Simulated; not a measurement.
# CsTl3Br4, a composed functional: a self-consistent calculation at fixed positions

Program: an electronic-structure code (development build), plane waves with its own PAW datasets. The cell is a crystal's, with a point defect. It was generated, and needn't be a real material.

## Input

Lengths are in Å, energies in eV and positions fractional. Keys for the starting density, mixing and convergence are left out.

```yaml
crystal:
  lattice:
    - [4.063066, 0.038775, -4.100548]
    - [0.03559, 8.095627, -0.04196]
    - [4.047089, -0.003185, 4.084571]
  atoms:
    - { symbol: Cs, position: [0.019461, 0.002482, 0.995595] }
    - { symbol: Tl, position: [0.992342, 0.486697, 0.977711] }
    - { symbol: Tl, position: [0.500256, 0.008478, 0.471744] }
    - { symbol: Tl, position: [0.490491, 0.491581, 0.49036] }
    - { symbol: Br, position: [0.97664, 0.238678, 0.498491] }
    - { symbol: Br, position: [0.002685, 0.742808, 0.485875] }
    - { symbol: Br, position: [0.517968, 0.233797, 0.009174] }
    - { symbol: Br, position: [0.48848, 0.756417, 0.988746] }
kpoints:
  mp_grid: { grid: [3, 3, 3], shift: [0.5, 0.0, 0.0] }
magnetization:
  spin_polarized: false
scf:
  occupations: { method: fermi_dirac }
  lower_state_search: "off"
hamiltonian:
  pseudopotentials: { kind: paw }
  xc: { exchange: pbe, correlation: pbe }
total_charge: 1
basis:
  ecutwfc: 420
```

## Result

- Free energy: -51148.4314 eV per cell, -6393.5539 eV per atom (its zero depends on the PAW datasets)
- Energy extrapolated to zero smearing: -51148.3239 eV per cell
- Valence electrons: 75
- k-points at the start of the run: 14
- Spin: not polarised

Electrons near each atom are the smooth valence density's integral over a sphere (radii in Å: Cs 1.40, Tl 1.40, Br 1.40). The spheres may overlap, only waves up to 11 Å⁻¹ are summed, and the values aren't ionic charges.

| Atom | Electrons |
|---|---|
| Cs 1 | 6.70 |
| Tl 2 | 11.05 |
| Tl 3 | 11.06 |
| Tl 4 | 11.04 |
| Br 5 | 5.96 |
| Br 6 | 5.94 |
| Br 7 | 5.97 |
| Br 8 | 5.94 |

Long-wave Fourier components of the smooth valence density, as its integral over the cell times exp(-iG·r), in electrons:

| h k l | d, Å | Re | Im |
|---|---|---|---|
| 0 1 0 | 8.095 | -3.00 | -2.26 |
| 1 0 0 | 5.772 | -4.15 | 0.05 |
| 0 0 1 | 5.750 | -4.01 | -1.32 |
| 1 1 0 | 4.730 | -2.98 | -0.31 |
| 0 1 -1 | 4.690 | -3.04 | 2.45 |
| 0 1 1 | 4.685 | -3.54 | -2.13 |
| 1 -1 0 | 4.670 | -6.43 | -0.60 |
| 1 0 -1 | 4.092 | 13.8 | -3.03 |
| 1 0 1 | 4.055 | 13.7 | 2.95 |
| 0 2 0 | 4.048 | 13.8 | -0.22 |
| 1 1 -1 | 3.667 | -5.69 | -3.02 |
| 1 1 1 | 3.638 | -3.46 | -3.12 |
| 1 -1 -1 | 3.637 | -3.91 | 0.30 |
| 1 -1 1 | 3.613 | -5.71 | 0.23 |

This state isn't known to be the ground state.
